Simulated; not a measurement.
# La2S2O2Ag2, r2SCAN: a self-consistent calculation at fixed positions

Program: an electronic-structure code (development build), plane waves with its own PAW datasets. The cell is strained, with displaced atoms. It was generated, and needn't be a real material.

## Input

Lengths are in Å, energies in eV and positions fractional. Keys for the starting density, mixing and convergence are left out.

```yaml
crystal:
  lattice:
    - [4.043405, -0.005825, -0.011945]
    - [-0.005825, 3.992461, -0.115923]
    - [-0.026617, -0.258325, 9.070075]
  atoms:
    - { symbol: La, position: [0.272225, 0.278083, 0.150869] }
    - { symbol: La, position: [0.717369, 0.769413, 0.862877] }
    - { symbol: S, position: [0.232282, 0.306646, 0.710917] }
    - { symbol: S, position: [0.765251, 0.76413, 0.314108] }
    - { symbol: O, position: [0.760229, 0.254607, 0.983889] }
    - { symbol: O, position: [0.271679, 0.809635, 0.00317] }
    - { symbol: Ag, position: [0.742668, 0.209749, 0.512104] }
    - { symbol: Ag, position: [0.21776, 0.76808, 0.505601] }
kpoints:
  mp_grid: { grid: [5, 5, 2], shift: [0.0, 0.0, 0.0] }
magnetization:
  spin_polarized: false
scf:
  occupations: { method: fermi_dirac }
  lower_state_search: "off"
hamiltonian:
  pseudopotentials: { kind: paw }
  xc: r2scan
basis:
  ecutwfc: 500
```

## Result

- Free energy: -30697.7279 eV per cell, -3837.2160 eV per atom (its zero depends on the PAW datasets)
- Energy extrapolated to zero smearing: -30697.7279 eV per cell
- Valence electrons: 84
- k-points at the start of the run: 26
- Spin: not polarised

Electrons near each atom are the smooth valence density's integral over a sphere (radii in Å: La 1.40, S 1.32, O 0.95, Ag 1.40). The spheres may overlap, only waves up to 11 Å⁻¹ are summed, and the values aren't ionic charges.

| Atom | Electrons |
|---|---|
| La 1 | 8.20 |
| La 2 | 8.38 |
| S 3 | 5.34 |
| S 4 | 5.41 |
| O 5 | 5.75 |
| O 6 | 5.76 |
| Ag 7 | 18.14 |
| Ag 8 | 18.13 |

Long-wave Fourier components of the smooth valence density, as its integral over the cell times exp(-iG·r), in electrons:

| h k l | d, Å | Re | Im |
|---|---|---|---|
| 0 0 1 | 9.059 | -15.9 | 2.30 |
| 0 0 2 | 4.529 | 32.0 | -1.21 |
| 1 0 0 | 4.043 | 0.69 | 0.32 |
| 0 1 0 | 3.987 | 5.86 | 0.34 |
| 0 1 -1 | 3.729 | -2.71 | -0.94 |
| 1 0 -1 | 3.700 | -1.11 | -0.33 |
| 1 0 1 | 3.684 | -6.86 | -0.45 |
| 0 1 1 | 3.575 | -4.01 | -0.82 |
| 0 1 -2 | 3.082 | 18.3 | 0.11 |
| 1 0 -2 | 3.025 | 12.6 | 1.49 |
| 0 0 3 | 3.019 | -19.1 | 5.23 |
| 1 0 2 | 3.007 | -9.46 | 0.96 |
| 0 1 2 | 2.911 | -3.31 | 2.10 |
| 1 -1 0 | 2.844 | -20.6 | 0.20 |

This state isn't known to be the ground state.
